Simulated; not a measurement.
# AsO6C3H3, a composed functional: a self-consistent calculation at fixed positions

Program: an electronic-structure code (development build), plane waves with its own PAW datasets. The cell is a known structure type with other elements put in, at an estimated volume, with no exact symmetry. It was generated, and needn't be a real material.

## Input

Lengths are in Å, energies in eV and positions fractional. Keys for the starting density, mixing and convergence are left out.

```yaml
crystal:
  lattice:
    - [5.06611891, 2.90848772, 1.40490161]
    - [-5.14519621, 3.11343524, 1.25147083]
    - [0.13795047, -5.99732819, 1.27270123]
  atoms:
    - { symbol: As, position: [0.497082, 0.503004, 0.486351] }
    - { symbol: O, position: [0.352944, 0.362869, 0.774637] }
    - { symbol: O, position: [0.779886, 0.378092, 0.376451] }
    - { symbol: O, position: [0.341536, 0.761008, 0.364773] }
    - { symbol: O, position: [0.07842, 0.079861, 0.794414] }
    - { symbol: O, position: [0.78916, 0.06592, 0.079491] }
    - { symbol: O, position: [0.085989, 0.82529, 0.075801] }
    - { symbol: C, position: [0.102537, 0.091826, 0.647433] }
    - { symbol: C, position: [0.628974, 0.074695, 0.084052] }
    - { symbol: C, position: [0.141367, 0.654663, 0.125257] }
    - { symbol: H, position: [0.860729, 0.861895, 0.360052] }
    - { symbol: H, position: [0.349315, 0.888235, 0.890464] }
    - { symbol: H, position: [0.85031, 0.340133, 0.831622] }
kpoints:
  mp_grid: { grid: [5, 5, 5], shift: [0.5, 0.0, 0.5] }
magnetization:
  spin_polarized: false
scf:
  occupations: { method: cold, width: 0.1295 }
  lower_state_search: "off"
hamiltonian:
  pseudopotentials: { kind: paw }
  xc: { exchange: { b88: 0.51, slater: 0.49 }, correlation: pbesol }
basis:
  ecutwfc: 420
```

## Result

- Free energy: -8932.8923 eV per cell, -687.1456 eV per atom (its zero depends on the PAW datasets)
- Energy extrapolated to zero smearing: -8932.8923 eV per cell
- Valence electrons: 66
- k-points at the start of the run: 63
- Spin: not polarised

Electrons near each atom are the smooth valence density's integral over a sphere (radii in Å: As 1.40, O 0.95, C 1.06, H 0.66). The spheres may overlap, only waves up to 11 Å⁻¹ are summed, and the values aren't ionic charges.

| Atom | Electrons |
|---|---|
| As 1 | 13.19 |
| O 2 | 6.05 |
| O 3 | 5.89 |
| O 4 | 6.36 |
| O 5 | 6.44 |
| O 6 | 6.43 |
| O 7 | 5.77 |
| C 8 | 7.43 |
| C 9 | 7.01 |
| C 10 | 6.45 |
| H 11 | 0.94 |
| H 12 | 0.96 |
| H 13 | 0.77 |

Long-wave Fourier components of the smooth valence density, as its integral over the cell times exp(-iG·r), in electrons:

| h k l | d, Å | Re | Im |
|---|---|---|---|
| 0 1 -1 | 5.266 | 9.48 | -1.32 |
| 1 -1 0 | 5.101 | 9.20 | 0.58 |
| 1 0 -1 | 5.085 | 7.62 | -1.59 |
| 1 0 0 | 3.626 | -3.46 | -4.55 |
| 0 0 1 | 3.582 | -3.88 | -3.45 |
| 0 1 0 | 3.575 | -2.76 | -2.02 |
| 1 -2 1 | 3.011 | -4.30 | 3.26 |
| 1 1 -2 | 3.001 | -3.23 | 1.42 |
| 1 -1 1 | 2.994 | -9.53 | 16.8 |
| 1 1 -1 | 2.979 | -10.9 | 18.2 |
| 2 -1 -1 | 2.909 | -5.58 | -4.26 |
| 1 -1 -1 | 2.873 | -9.06 | -15.3 |
| 0 2 -2 | 2.633 | 18.9 | 1.46 |
| 0 1 -2 | 2.584 | -7.28 | 14.2 |

This state isn't known to be the ground state.
